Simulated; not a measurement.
# Pr2Se7SGe2K2, a composed functional +U: a self-consistent calculation at fixed positions

Program: an electronic-structure code (development build), plane waves with its own PAW datasets. The cell is a crystal's, with a point defect. It was generated, and needn't be a real material.

## Input

Lengths are in Å, energies in eV and positions fractional. Keys for the starting density, mixing and convergence are left out.

```yaml
crystal:
  lattice:
    - [6.723814, 0.009852, 0.066237]
    - [0.010115, 7.000625, -0.068071]
    - [-2.67491, -0.086957, 8.680694]
  atoms:
    - { symbol: Pr, position: [0.223163, 0.00076, 0.543828] }
    - { symbol: Pr, position: [0.772309, 0.486312, 0.447668] }
    - { symbol: Se, position: [0.001402, 0.253161, 0.261865] }
    - { symbol: Se, position: [0.004711, 0.762646, 0.713297] }
    - { symbol: Se, position: [0.0314, 0.245072, 0.713042] }
    - { symbol: Se, position: [0.977108, 0.787677, 0.264067] }
    - { symbol: Se, position: [0.394785, 0.56831, 0.136635] }
    - { symbol: Se, position: [0.595842, 0.04257, 0.827701] }
    - { symbol: Se, position: [0.552776, 0.073038, 0.400377] }
    - { symbol: S, position: [0.452175, 0.59801, 0.597752] }
    - { symbol: Ge, position: [0.20267, 0.584409, 0.322384] }
    - { symbol: Ge, position: [0.805434, 0.008649, 0.67905] }
    - { symbol: K, position: [0.263702, 0.985854, 0.047595] }
    - { symbol: K, position: [0.748699, 0.50842, 0.948795] }
kpoints:
  mp_grid: { grid: [3, 3, 2], shift: [0.0, 0.5, 0.0] }
magnetization:
  spin_polarized: false
scf:
  occupations: { method: fermi_dirac }
hamiltonian:
  pseudopotentials: { kind: paw }
  xc: { exchange: r2scan, correlation: pbesol }
  hubbard:
    projectors: all-electron-ortho-atomic
    sites: [{ species: Pr, l: f, u_eff: 5.53 }]
total_charge: 2
basis:
  ecutwfc: 500
```

## Result

- Free energy: -64946.4620 eV per cell, -4639.0330 eV per atom (its zero depends on the PAW datasets)
- Energy extrapolated to zero smearing: -64946.2920 eV per cell
- Valence electrons: 188
- k-points at the start of the run: 10
- Spin: not polarised

Electrons near each atom are the smooth valence density's integral over a sphere (radii in Å: Pr 1.40, Se 1.40, S 1.32, Ge 1.40, K 1.40). The spheres may overlap, only waves up to 11 Å⁻¹ are summed, and the values aren't ionic charges.

| Atom | Electrons |
|---|---|
| Pr 1 | 10.24 |
| Pr 2 | 10.13 |
| Se 3 | 14.90 |
| Se 4 | 15.25 |
| Se 5 | 15.22 |
| Se 6 | 15.35 |
| Se 7 | 14.90 |
| Se 8 | 15.06 |
| Se 9 | 14.92 |
| S 10 | 5.13 |
| Ge 11 | 13.21 |
| Ge 12 | 13.46 |
| K 13 | 7.81 |
| K 14 | 7.79 |

Eigenvalues of the Hubbard occupation matrices (for one spin):

- Pr 1 4f: 0.01 0.01 0.01 0.01 0.01 0.02 0.99
- Pr 2 4f: 0.00 0.01 0.01 0.01 0.01 0.02 0.99

Long-wave Fourier components of the smooth valence density, as its integral over the cell times exp(-iG·r), in electrons:

| h k l | d, Å | Re | Im |
|---|---|---|---|
| 0 0 1 | 8.705 | -26.8 | -4.84 |
| 0 1 0 | 7.000 | 16.4 | 4.08 |
| 1 0 0 | 6.445 | 26.1 | 1.03 |
| 1 0 -1 | 6.074 | 11.1 | -7.03 |
| 0 1 -1 | 5.507 | -18.6 | -28.0 |
| 0 1 1 | 5.404 | -2.54 | 36.2 |
| 1 -1 0 | 4.748 | -15.1 | 7.31 |
| 1 1 0 | 4.735 | 7.10 | 12.9 |
| 1 1 -1 | 4.612 | 4.96 | 3.06 |
| 1 0 1 | 4.592 | -36.6 | -0.19 |
| 1 -1 -1 | 4.563 | 7.09 | -0.66 |
| 0 0 2 | 4.353 | -43.3 | 0.02 |
| 1 0 -2 | 4.206 | -28.4 | 12.4 |
| 1 -1 1 | 3.861 | 7.37 | 6.86 |

This state isn't known to be the ground state.
